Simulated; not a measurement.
# Tl4Sr2, r2SCAN: a self-consistent calculation at fixed positions

Program: an electronic-structure code (development build), plane waves with its own PAW datasets. The cell is disordered. It was generated, and needn't be a real material.

## Input

Lengths are in Å, energies in eV and positions fractional. Keys for the starting density, mixing and convergence are left out.

```yaml
crystal:
  lattice:
    - [6.018679, 0.168799, 0.1633]
    - [-0.050423, 6.332346, 0.316746]
    - [-0.095502, 0.030982, 5.143451]
  atoms:
    - { symbol: Tl, position: [0.355623, 0.453779, 0.401711] }
    - { symbol: Tl, position: [0.760186, 0.17511, 0.431311] }
    - { symbol: Tl, position: [0.780855, 0.66288, 0.451668] }
    - { symbol: Tl, position: [0.952791, 0.81252, 0.94104] }
    - { symbol: Sr, position: [0.065147, 0.309714, 0.916848] }
    - { symbol: Sr, position: [0.269739, 0.951793, 0.438585] }
kpoints:
  mp_grid: { grid: [3, 3, 4], shift: [0.0, 0.0, 0.5] }
magnetization:
  spin_polarized: false
scf:
  occupations: { method: fermi_dirac }
  lower_state_search: "off"
hamiltonian:
  pseudopotentials: { kind: paw }
  xc: r2scan
basis:
  ecutwfc: 500
```

## Result

- Free energy: -52944.7114 eV per cell, -8824.1186 eV per atom (its zero depends on the PAW datasets)
- Energy extrapolated to zero smearing: -52944.6410 eV per cell
- Valence electrons: 72
- k-points at the start of the run: 18
- Spin: not polarised

Electrons near each atom are the smooth valence density's integral over a sphere (radii in Å: Tl 1.40, Sr 1.40). The spheres may overlap, only waves up to 11 Å⁻¹ are summed, and the values aren't ionic charges.

| Atom | Electrons |
|---|---|
| Tl 1 | 11.42 |
| Tl 2 | 11.39 |
| Tl 3 | 11.38 |
| Tl 4 | 11.40 |
| Sr 5 | 8.08 |
| Sr 6 | 8.08 |

Long-wave Fourier components of the smooth valence density, as its integral over the cell times exp(-iG·r), in electrons:

| h k l | d, Å | Re | Im |
|---|---|---|---|
| 0 1 0 | 6.329 | -2.45 | 1.62 |
| 1 0 0 | 6.022 | 12.8 | 5.33 |
| 0 0 1 | 5.136 | -18.4 | -8.73 |
| 1 1 0 | 4.409 | 0.84 | 7.73 |
| 1 -1 0 | 4.318 | 10.1 | -2.74 |
| 0 1 1 | 4.102 | 1.56 | 5.86 |
| 1 0 1 | 3.922 | 15.7 | 3.83 |
| 1 0 -1 | 3.893 | 15.3 | -13.0 |
| 0 1 -1 | 3.883 | 5.56 | 0.63 |
| 1 1 1 | 3.421 | -3.35 | -1.68 |
| 1 -1 -1 | 3.360 | 1.65 | 0.89 |
| 1 1 -1 | 3.274 | -6.68 | 6.73 |
| 1 -1 1 | 3.253 | 2.64 | 1.04 |
| 0 2 0 | 3.164 | -6.35 | 2.65 |

This state isn't known to be the ground state.
